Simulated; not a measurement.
# NPr, PBE: a self-consistent calculation at fixed positions

Program: an electronic-structure code (development build), plane waves with its own PAW datasets. The cell matches entry 1538272 of the Crystallography Open Database, at 1.118 times its volume per atom.

## Input

Lengths are in Å, energies in eV and positions fractional. Keys for the starting density, mixing and convergence are left out.

```yaml
crystal:
  lattice:
    - [0.0, 2.654654, 2.654654]
    - [2.654654, 0.0, 2.654654]
    - [2.654654, 2.654654, 0.0]
  atoms:
    - { symbol: "N", position: [0.0, 0.0, 0.0] }
    - { symbol: Pr, position: [0.5, 0.5, 0.5] }
kpoints:
  mp_grid: { grid: [6, 6, 6], shift: [0.0, 0.0, 0.0] }
magnetization:
  spin_polarized: false
scf:
  occupations: { method: fermi_dirac }
  lower_state_search: "off"
hamiltonian:
  pseudopotentials: { kind: paw }
  xc: pbe
basis:
  ecutwfc: 420
```

## Result

- Free energy: -7320.7300 eV per cell, -3660.3650 eV per atom (its zero depends on the PAW datasets)
- Energy extrapolated to zero smearing: -7320.5379 eV per cell
- Valence electrons: 18
- k-points at the start of the run: 16
- Spin: not polarised

Electrons near each atom are the smooth valence density's integral over a sphere (radii in Å: N 1.02, Pr 1.40). The spheres may overlap, only waves up to 11 Å⁻¹ are summed, and the values aren't ionic charges.

| Atom | Electrons |
|---|---|
| N 1 | 4.65 |
| Pr 2 | 10.36 |

Long-wave Fourier components of the smooth valence density, as its integral over the cell times exp(-iG·r), in electrons:

| h k l | d, Å | Re | Im |
|---|---|---|---|
| 0 0 1 | 3.065 | -2.21 | 0.00 |
| 0 1 0 | 3.065 | -2.21 | 0.00 |
| 1 0 0 | 3.065 | -2.21 | 0.00 |
| 1 1 1 | 3.065 | -2.21 | 0.00 |
| 0 1 1 | 2.655 | 7.69 | 0.00 |
| 1 0 1 | 2.655 | 7.69 | 0.00 |
| 1 1 0 | 2.655 | 7.69 | 0.00 |
| 0 1 -1 | 1.877 | 3.66 | 0.00 |
| 1 0 -1 | 1.877 | 3.66 | 0.00 |
| 1 1 2 | 1.877 | 3.66 | 0.00 |
| 1 2 1 | 1.877 | 3.66 | 0.00 |
| 1 -1 0 | 1.877 | 3.66 | 0.00 |
| 2 1 1 | 1.877 | 3.66 | 0.00 |
| 0 1 2 | 1.601 | 0.26 | 0.00 |

This state isn't known to be the ground state.
